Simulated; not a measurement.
# Tl3La, PBE with spin-orbit coupling: a self-consistent calculation at fixed positions

Program: an electronic-structure code (development build), plane waves with its own PAW datasets. The cell is a known structure type with other elements put in, at an estimated volume, with no exact symmetry. It was generated, and needn't be a real material.

## Input

Lengths are in Å, energies in eV and positions fractional. Keys for the starting density, mixing and convergence are left out.

```yaml
crystal:
  lattice:
    - [4.9105718, -0.02675726, 0.0617579]
    - [-0.02675726, 4.91580917, 0.00460055]
    - [0.0617579, 0.00460055, 4.87455307]
  atoms:
    - { symbol: Tl, position: [0.963512, 0.507257, 0.46791] }
    - { symbol: Tl, position: [0.472094, 0.975144, 0.511908] }
    - { symbol: Tl, position: [0.535886, 0.469854, 0.946117] }
    - { symbol: La, position: [0.943551, 0.962192, 0.033753] }
kpoints:
  mp_grid: { grid: [4, 4, 4], shift: [0.0, 0.5, 0.0] }
magnetization:
  noncollinear: true
  spin_orbit: true
scf:
  occupations: { method: fermi_dirac }
hamiltonian:
  pseudopotentials: { kind: paw_fr }
  xc: pbe
basis:
  ecutwfc: 420
```

## Result

- Free energy: -40696.4452 eV per cell, -10174.1113 eV per atom (its zero depends on the PAW datasets)
- Energy extrapolated to zero smearing: -40696.4095 eV per cell
- Valence electrons: 50
- k-points at the start of the run: 32
- Spin: spinor wavefunctions, with every site's spin moment under 0.01 μB

Electrons near each atom are the smooth valence density's integral over a sphere (radii in Å: Tl 1.40, La 1.40). The spheres may overlap, only waves up to 11 Å⁻¹ are summed, and the values aren't ionic charges.

| Atom | Electrons |
|---|---|
| Tl 1 | 11.35 |
| Tl 2 | 11.33 |
| Tl 3 | 11.35 |
| La 4 | 8.21 |

Long-wave Fourier components of the smooth valence density, as its integral over the cell times exp(-iG·r), in electrons:

| h k l | d, Å | Re | Im |
|---|---|---|---|
| 0 1 0 | 4.916 | -2.98 | 1.83 |
| 1 0 0 | 4.909 | -3.17 | 5.27 |
| 0 0 1 | 4.873 | -3.37 | 0.53 |
| 1 0 1 | 3.503 | -2.38 | -2.72 |
| 1 -1 0 | 3.493 | -3.47 | -4.96 |
| 0 1 1 | 3.464 | -2.05 | -3.28 |
| 0 1 -1 | 3.457 | -3.52 | -0.45 |
| 1 1 0 | 3.455 | -3.37 | -1.55 |
| 1 0 -1 | 3.416 | -2.88 | 8.55 |
| 1 -1 1 | 2.861 | 22.4 | 1.79 |
| 1 1 1 | 2.844 | 21.8 | 7.34 |
| 1 -1 -1 | 2.817 | 20.8 | -2.19 |
| 1 1 -1 | 2.793 | 20.4 | 2.53 |
| 0 2 0 | 2.458 | 17.7 | 4.34 |

This state isn't known to be the ground state.
